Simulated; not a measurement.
# Y2As2O8, a composed functional: a self-consistent calculation at fixed positions

Program: an electronic-structure code (development build), plane waves with its own PAW datasets. The cell is disordered. It was generated, and needn't be a real material.

## Input

Lengths are in Å, energies in eV and positions fractional. Keys for the starting density, mixing and convergence are left out.

```yaml
crystal:
  lattice:
    - [5.381129, -0.447823, -0.755214]
    - [-0.044186, 5.769099, 0.425319]
    - [0.670009, -0.012862, 5.20545]
  atoms:
    - { symbol: "Y", position: [0.904742, 0.357224, 0.544686] }
    - { symbol: "Y", position: [0.53977, 0.790736, 0.691608] }
    - { symbol: As, position: [0.692868, 0.016287, 0.172826] }
    - { symbol: As, position: [0.222688, 0.730368, 0.224566] }
    - { symbol: O, position: [0.862588, 0.708581, 0.059776] }
    - { symbol: O, position: [0.359215, 0.205827, 0.682859] }
    - { symbol: O, position: [0.57913, 0.598657, 0.220075] }
    - { symbol: O, position: [0.050215, 0.787613, 0.675446] }
    - { symbol: O, position: [0.458824, 0.291212, 0.252706] }
    - { symbol: O, position: [0.721593, 0.412593, 0.006009] }
    - { symbol: O, position: [0.180033, 0.99239, 0.907051] }
    - { symbol: O, position: [0.18613, 0.025103, 0.453313] }
kpoints:
  mp_grid: { grid: [4, 3, 4], shift: [0.5, 0.5, 0.5] }
magnetization:
  spin_polarized: false
scf:
  occupations: { method: fermi_dirac }
  lower_state_search: "off"
hamiltonian:
  pseudopotentials: { kind: paw }
  xc: { exchange: b88, correlation: pbe }
basis:
  ecutwfc: 420
```

## Result

- Free energy: -21986.0957 eV per cell, -1832.1746 eV per atom (its zero depends on the PAW datasets)
- Energy extrapolated to zero smearing: -21985.9923 eV per cell
- Valence electrons: 100
- k-points at the start of the run: 24
- Spin: not polarised

Electrons near each atom are the smooth valence density's integral over a sphere (radii in Å: Y 1.40, As 1.40, O 0.95). The spheres may overlap, only waves up to 11 Å⁻¹ are summed, and the values aren't ionic charges.

| Atom | Electrons |
|---|---|
| Y 1 | 8.61 |
| Y 2 | 8.68 |
| As 3 | 13.93 |
| As 4 | 13.97 |
| O 5 | 5.50 |
| O 6 | 5.35 |
| O 7 | 5.48 |
| O 8 | 5.41 |
| O 9 | 5.37 |
| O 10 | 5.43 |
| O 11 | 5.37 |
| O 12 | 5.41 |

Long-wave Fourier components of the smooth valence density, as the integral over the cell of the density times exp(-iG·r), in electrons:

| h k l | d, Å | Re | Im |
|---|---|---|---|
| 0 1 0 | 5.742 | 10.2 | 12.9 |
| 1 0 0 | 5.425 | -4.89 | 0.89 |
| 0 0 1 | 5.236 | 3.49 | -16.0 |
| 1 -1 0 | 4.154 | -8.05 | -12.0 |
| 0 1 1 | 4.009 | 5.74 | 8.22 |
| 1 0 -1 | 3.776 | -8.36 | 3.73 |
| 1 1 0 | 3.762 | 6.67 | -1.56 |
| 1 0 1 | 3.759 | 0.40 | 17.7 |
| 0 1 -1 | 3.743 | -4.27 | 5.78 |
| 1 -1 -1 | 3.342 | -4.81 | -10.9 |
| 1 -1 1 | 3.174 | 7.13 | 4.35 |
| 1 1 1 | 3.118 | 17.0 | -3.44 |
| 1 1 -1 | 2.996 | -11.7 | 18.5 |
| 0 2 0 | 2.871 | -8.56 | 1.50 |

This state isn't known to be the ground state.
